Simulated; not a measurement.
# Ni2Cr4O8, RPBE: a self-consistent calculation at fixed positions

Program: an electronic-structure code (development build), plane waves with its own PAW datasets. The cell matches entry 2009227 of the Crystallography Open Database, at 1.048 times its volume per atom.

## Input

Lengths are in Å, energies in eV and positions fractional. Keys for the starting density, mixing and convergence are left out.

```yaml
crystal:
  lattice:
    - [-2.9511851, 2.9511851, 4.30756607]
    - [2.9511851, -2.9511851, 4.30756607]
    - [2.9511851, 2.9511851, -4.30756607]
  atoms:
    - { symbol: Ni, position: [0.625, 0.375, 0.25] }
    - { symbol: Ni, position: [0.375, 0.625, 0.75] }
    - { symbol: Cr, position: [0.0, 0.0, 0.0] }
    - { symbol: Cr, position: [0.0, 0.5, 0.0] }
    - { symbol: Cr, position: [0.5, 0.0, 0.5] }
    - { symbol: Cr, position: [0.0, 0.0, 0.5] }
    - { symbol: O, position: [0.2158, 0.2337, 0.9821] }
    - { symbol: O, position: [0.2337, 0.7516, 0.0179] }
    - { symbol: O, position: [0.7516, 0.2337, 0.5179] }
    - { symbol: O, position: [0.2337, 0.2158, 0.4821] }
    - { symbol: O, position: [0.7842, 0.7663, 0.0179] }
    - { symbol: O, position: [0.7663, 0.7842, 0.5179] }
    - { symbol: O, position: [0.2484, 0.7663, 0.4821] }
    - { symbol: O, position: [0.7663, 0.2484, 0.9821] }
kpoints:
  mp_grid: { grid: [4, 4, 4], shift: [0.5, 0.5, 0.5] }
magnetization:
  spin_polarized: false
scf:
  occupations: { method: fermi_dirac, width: 0.0536 }
  lower_state_search: "off"
hamiltonian:
  pseudopotentials: { kind: paw }
  xc: rpbe
basis:
  ecutwfc: 420
```

## Result

- Free energy: -29769.9333 eV per cell, -2126.4238 eV per atom (its zero depends on the PAW datasets)
- Energy extrapolated to zero smearing: -29769.8400 eV per cell
- Valence electrons: 140
- k-points at the start of the run: 11
- Spin: not polarised

Electrons near each atom are the smooth valence density's integral over a sphere (radii in Å: Ni 1.38, Cr 1.40, O 0.95). The spheres may overlap, only waves up to 11 Å⁻¹ are summed, and the values aren't ionic charges.

| Atom | Electrons |
|---|---|
| Ni 1 | 17.65 |
| Ni 2 | 17.65 |
| Cr 3 | 13.91 |
| Cr 4 | 13.91 |
| Cr 5 | 13.91 |
| Cr 6 | 13.91 |
| O 7 | 5.69 |
| O 8 | 5.69 |
| O 9 | 5.69 |
| O 10 | 5.69 |
| O 11 | 5.69 |
| O 12 | 5.69 |
| O 13 | 5.69 |
| O 14 | 5.69 |

Long-wave Fourier components of the smooth valence density, as its integral over the cell times exp(-iG·r), in electrons:

| h k l | d, Å | Re | Im |
|---|---|---|---|
| 0 1 0 | 4.869 | 5.41 | 0.00 |
| 0 1 -1 | 4.869 | -5.41 | 0.00 |
| 1 0 0 | 4.869 | 5.41 | 0.00 |
| 1 0 -1 | 4.869 | 5.41 | 0.00 |
| 0 2 -1 | 2.997 | -27.9 | 0.00 |
| 1 1 0 | 2.997 | 27.9 | 0.00 |
| 1 1 -2 | 2.997 | -27.9 | 0.00 |
| 2 0 -1 | 2.997 | 27.9 | 0.00 |
| 1 -1 1 | 2.951 | -27.3 | 0.00 |
| 1 -1 -1 | 2.951 | 27.3 | 0.00 |
| 1 2 -2 | 2.582 | 31.4 | 0.00 |
| 1 2 -1 | 2.582 | 31.4 | 0.00 |
| 2 1 -2 | 2.582 | 31.4 | 0.00 |
| 2 1 -1 | 2.582 | -31.4 | 0.00 |

This state isn't known to be the ground state.
